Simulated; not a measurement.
# DyCu2, r2SCANh: a self-consistent calculation at fixed positions

Program: an electronic-structure code (development build), plane waves with its own PAW datasets. The cell is a known structure type with other elements put in, at an estimated volume. It was generated, and needn't be a real material.

## Input

Lengths are in Å, energies in eV and positions fractional. Keys for the starting density, mixing and convergence are left out.

```yaml
crystal:
  lattice:
    - [2.1003035, 3.63783105, 0.0]
    - [-2.1003035, 3.63783105, 0.0]
    - [0.0, 0.0, 3.69208674]
  atoms:
    - { symbol: Dy, position: [0.0, 0.0, 0.0] }
    - { symbol: Cu, position: [0.3333, 0.3334, 0.5] }
    - { symbol: Cu, position: [0.6666, 0.6667, 0.5] }
kpoints:
  mp_grid: { grid: [3, 3, 3], shift: [0, 0, 0] }
magnetization:
  spin_polarized: false
scf:
  occupations: { method: fermi_dirac }
hamiltonian:
  pseudopotentials: { kind: paw }
  xc: r2scanh
basis:
  ecutwfc: 500
```

## Result

The hybrid ran on the mesh above. Its free energy and density were then corrected to a 5×5×5 mesh, by adding the change that an r2SCAN run showed between the two meshes.

- Free energy: -23872.1413 eV per cell, -7957.3804 eV per atom (its zero depends on the PAW datasets)
- Valence electrons: 58
- Spin: not polarised

Electrons near each atom are the smooth valence density's integral over a sphere (radii in Å: Dy 1.40, Cu 1.40). The spheres may overlap, only waves up to 11 Å⁻¹ are summed, and the values aren't ionic charges.

| Atom | Electrons |
|---|---|
| Dy 1 | 17.85 |
| Cu 2 | 18.71 |
| Cu 3 | 18.71 |

Long-wave Fourier components of the smooth valence density, as the integral over the cell of the density times exp(-iG·r), in electrons:

| h k l | d, Å | Re | Im |
|---|---|---|---|
| 0 0 1 | 3.692 | -17.4 | 0.00 |
| 0 1 0 | 3.638 | -1.52 | 0.00 |
| 1 0 0 | 3.638 | -1.52 | -0.01 |
| 1 1 0 | 3.638 | -1.52 | 0.00 |
| 0 1 1 | 2.591 | 24.8 | 0.00 |
| 0 1 -1 | 2.591 | 24.9 | 0.00 |
| 1 0 1 | 2.591 | 24.8 | 0.00 |
| 1 0 -1 | 2.591 | 24.9 | 0.00 |
| 1 1 1 | 2.591 | 24.8 | 0.00 |
| 1 1 -1 | 2.591 | 24.9 | 0.00 |
| 1 -1 0 | 2.100 | 32.8 | 0.01 |
| 1 2 0 | 2.100 | 32.8 | -0.01 |
| 2 1 0 | 2.100 | 32.8 | 0.01 |
| 0 0 2 | 1.846 | 29.1 | 0.00 |

A later search on this cell and these settings reached a state 66 meV per atom lower, so the state above isn't the ground state. Spin polarisation was switched off, and a magnetic state may lie much lower.
